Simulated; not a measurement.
# Yb2N4H8, PBE: a self-consistent calculation at fixed positions

Program: an electronic-structure code (development build), plane waves with its own PAW datasets. The cell is strained, with displaced atoms. It was generated, and needn't be a real material.

## Input

Lengths are in Å, energies in eV and positions fractional. Keys for the starting density, mixing and convergence are left out.

```yaml
crystal:
  lattice:
    - [-0.062681, 5.083993, -0.008156]
    - [5.387643, -0.062681, -0.071768]
    - [2.734394, 2.518828, -5.258142]
  atoms:
    - { symbol: Yb, position: [0.984774, 0.989565, 0.016884] }
    - { symbol: Yb, position: [0.749966, 0.264138, 0.499106] }
    - { symbol: "N", position: [0.241756, 0.254523, 0.49036] }
    - { symbol: "N", position: [0.00181, 0.494041, 0.00802] }
    - { symbol: "N", position: [0.510621, 0.016194, 0.98954] }
    - { symbol: "N", position: [0.733193, 0.738103, 0.493698] }
    - { symbol: H, position: [0.288517, 0.435905, 0.390023] }
    - { symbol: H, position: [0.210183, 0.567513, 0.893245] }
    - { symbol: H, position: [0.302008, 0.153135, 0.365635] }
    - { symbol: H, position: [0.911994, 0.550606, 0.888563] }
    - { symbol: H, position: [0.435136, 0.078745, 0.142865] }
    - { symbol: H, position: [0.542155, 0.691724, 0.626354] }
    - { symbol: H, position: [0.446223, 0.75699, 0.140633] }
    - { symbol: H, position: [0.847604, 0.698786, 0.607083] }
kpoints:
  mp_grid: { grid: [4, 4, 4], shift: [0.5, 0.5, 0.0] }
magnetization:
  spin_polarized: false
scf:
  occupations: { method: fermi_dirac }
  lower_state_search: "off"
hamiltonian:
  pseudopotentials: { kind: paw }
  xc: pbe
basis:
  ecutwfc: 420
```

## Result

- Free energy: -29258.5280 eV per cell, -2089.8949 eV per atom (its zero depends on the PAW datasets)
- Energy extrapolated to zero smearing: -29258.4537 eV per cell
- Valence electrons: 76
- k-points at the start of the run: 32
- Spin: not polarised

Electrons near each atom are the smooth valence density's integral over a sphere (radii in Å: Yb 1.40, N 1.02, H 0.66). The spheres may overlap, only waves up to 11 Å⁻¹ are summed, and the values aren't ionic charges.

| Atom | Electrons |
|---|---|
| Yb 1 | 22.03 |
| Yb 2 | 22.05 |
| N 3 | 5.33 |
| N 4 | 5.32 |
| N 5 | 4.96 |
| N 6 | 5.29 |
| H 7 | 1.31 |
| H 8 | 1.06 |
| H 9 | 0.83 |
| H 10 | 1.04 |
| H 11 | 0.83 |
| H 12 | 1.12 |
| H 13 | 0.68 |
| H 14 | 0.91 |

Long-wave Fourier components of the smooth valence density, as its integral over the cell times exp(-iG·r), in electrons:

| h k l | d, Å | Re | Im |
|---|---|---|---|
| 0 0 1 | 5.217 | -0.22 | -2.99 |
| 0 1 1 | 4.839 | 20.6 | 17.9 |
| 0 1 0 | 4.733 | 16.3 | -18.0 |
| 1 0 1 | 4.576 | 18.7 | -18.9 |
| 1 0 0 | 4.563 | 18.4 | 20.5 |
| 1 -1 0 | 3.741 | 0.21 | -0.47 |
| 1 1 1 | 3.653 | 0.12 | 4.45 |
| 1 -1 -1 | 3.064 | 16.9 | 3.82 |
| 1 1 2 | 3.022 | 17.2 | -3.01 |
| 1 -1 1 | 3.017 | 17.0 | -0.42 |
| 1 1 0 | 2.963 | 16.7 | 0.88 |
| 0 1 2 | 2.958 | 15.8 | -19.6 |
| 0 1 -1 | 2.886 | 18.9 | 19.4 |
| 1 0 2 | 2.875 | 17.7 | 15.2 |

This state isn't known to be the ground state.
